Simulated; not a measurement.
# O6W2, a composed functional: a self-consistent calculation at fixed positions

Program: an electronic-structure code (development build), plane waves with its own PAW datasets. The cell matches entry 1521534 of the Crystallography Open Database, at 1.000 times its volume per atom.

## Input

Lengths are in Å, energies in eV and positions fractional. Keys for the starting density, mixing and convergence are left out.

```yaml
crystal:
  lattice:
    - [5.558, 0.0, 0.0]
    - [0.0, 5.558, 0.0]
    - [0.0, 0.0, 3.745]
  atoms:
    - { symbol: O, position: [0.25, 0.25, 0.478] }
    - { symbol: O, position: [0.75, 0.75, 0.522] }
    - { symbol: W, position: [0.25, 0.25, 0.9271] }
    - { symbol: W, position: [0.75, 0.75, 0.0729] }
    - { symbol: O, position: [0.0, 0.0, 0.0] }
    - { symbol: O, position: [0.5, 0.0, 0.0] }
    - { symbol: O, position: [0.5, 0.5, 0.0] }
    - { symbol: O, position: [0.0, 0.5, 0.0] }
kpoints:
  mp_grid: { grid: [3, 3, 5], shift: [0.5, 0.5, 0.5] }
magnetization:
  spin_polarized: false
scf:
  occupations: { method: methfessel_paxton, width: 0.0455 }
  lower_state_search: "off"
hamiltonian:
  pseudopotentials: { kind: paw }
  xc: { exchange: slater, correlation: lyp }
basis:
  ecutwfc: 420
```

## Result

- Free energy: -23351.9406 eV per cell, -2918.9926 eV per atom (its zero depends on the PAW datasets)
- Energy extrapolated to zero smearing: -23351.9406 eV per cell
- Valence electrons: 64
- k-points at the start of the run: 9
- Spin: not polarised

Electrons near each atom are the smooth valence density's integral over a sphere (radii in Å: O 0.95, W 1.40). The spheres may overlap, only waves up to 11 Å⁻¹ are summed, and the values aren't ionic charges.

| Atom | Electrons |
|---|---|
| O 1 | 5.87 |
| O 2 | 5.87 |
| W 3 | 13.50 |
| W 4 | 13.50 |
| O 5 | 5.64 |
| O 6 | 5.64 |
| O 7 | 5.64 |
| O 8 | 5.64 |

Long-wave Fourier components of the smooth valence density, as its integral over the cell times exp(-iG·r), in electrons:

| h k l | d, Å | Re | Im |
|---|---|---|---|
| 1 1 0 | 3.930 | -27.9 | 0.00 |
| 1 -1 0 | 3.930 | 27.9 | 0.00 |
| 0 0 1 | 3.745 | 25.6 | 0.00 |
| 0 1 1 | 3.106 | 5.32 | 0.00 |
| 0 1 -1 | 3.106 | -5.32 | 0.00 |
| 1 0 1 | 3.106 | 5.32 | 0.00 |
| 1 0 -1 | 3.106 | -5.32 | 0.00 |
| 0 2 0 | 2.779 | -4.57 | 0.00 |
| 2 0 0 | 2.779 | -4.57 | 0.00 |
| 1 1 1 | 2.711 | -3.08 | 0.00 |
| 1 1 -1 | 2.711 | -3.08 | 0.00 |
| 1 -1 1 | 2.711 | 3.08 | 0.00 |
| 1 -1 -1 | 2.711 | 3.08 | 0.00 |
| 0 2 1 | 2.232 | 11.9 | 0.00 |

This state isn't known to be the ground state.
